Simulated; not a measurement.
# PtRe, a composed functional: a self-consistent calculation at fixed positions

Program: an electronic-structure code (development build), plane waves with its own PAW datasets. The system is an isolated atom, molecule or cluster in a periodic box.

## Input

Lengths are in Å, energies in eV and positions fractional. Keys for the starting density, mixing and convergence are left out.

```yaml
crystal:
  lattice:
    - [10.994124, 0.0, 0.0]
    - [0.0, 10.952551, 0.0]
    - [0.0, 0.0, 12.944252]
  atoms:
    - { symbol: Pt, position: [0.591272018, 0.399626347, 0.655116953], spin: 2.0 }
    - { symbol: Re, position: [0.408727982, 0.600373653, 0.344883047], spin: 5.0 }
kpoints:
  mp_grid: { grid: [1, 1, 1], shift: [0, 0, 0] }
magnetization:
  spin_polarized: true
scf:
  occupations: { method: gaussian, width: 0.0763 }
hamiltonian:
  pseudopotentials: { kind: paw }
  xc:
    exchange: pbe
    correlation: pbe
    exx: { coeff: 0.326, omega: 0.28 }
basis:
  ecutwfc: 420
```

## Result

- Free energy: -23383.9706 eV per cell, -11691.9853 eV per atom (its zero depends on the PAW datasets)
- Energy extrapolated to zero smearing: -23383.9706 eV per cell
- Valence electrons: 33
- k-points at the start of the run: 1
- Spin: collinear
- Total spin moment of the cell: about 7.0 μB

Electrons near each atom are the smooth valence density's integral over a sphere (radii in Å: Pt 1.40, Re 1.40). The spheres may overlap, only waves up to 11 Å⁻¹ are summed, and the values aren't ionic charges. The spin moments are the program's own, from other spheres that don't overlap.

| Atom | Electrons | Spin moment, μB |
|---|---|---|
| Pt 1 | 16.50 | 1.83 |
| Re 2 | 12.93 | 5.04 |

Long-wave Fourier components of the smooth valence density, as its integral over the cell times exp(-iG·r), in electrons:

| h k l | d, Å | Re | Im |
|---|---|---|---|
| 0 0 1 | 12.944 | -17.9 | 2.59 |
| 1 0 0 | 10.994 | -26.4 | 1.69 |
| 0 1 0 | 10.953 | -25.4 | -1.84 |
| 1 0 1 | 8.380 | 0.71 | -3.17 |
| 1 0 -1 | 8.380 | 28.0 | 1.22 |
| 0 1 1 | 8.361 | 28.6 | -1.05 |
| 0 1 -1 | 8.361 | -1.02 | 3.17 |
| 1 1 0 | 7.759 | 29.9 | 0.18 |
| 1 -1 0 | 7.759 | 10.8 | -2.94 |
| 1 1 1 | 6.655 | -17.6 | 2.49 |
| 1 1 -1 | 6.655 | -14.9 | -2.69 |
| 1 -1 1 | 6.655 | 16.6 | 2.63 |
| 1 -1 -1 | 6.655 | -28.3 | 0.71 |
| 0 0 2 | 6.472 | -10.6 | -2.96 |

This state isn't known to be the ground state.
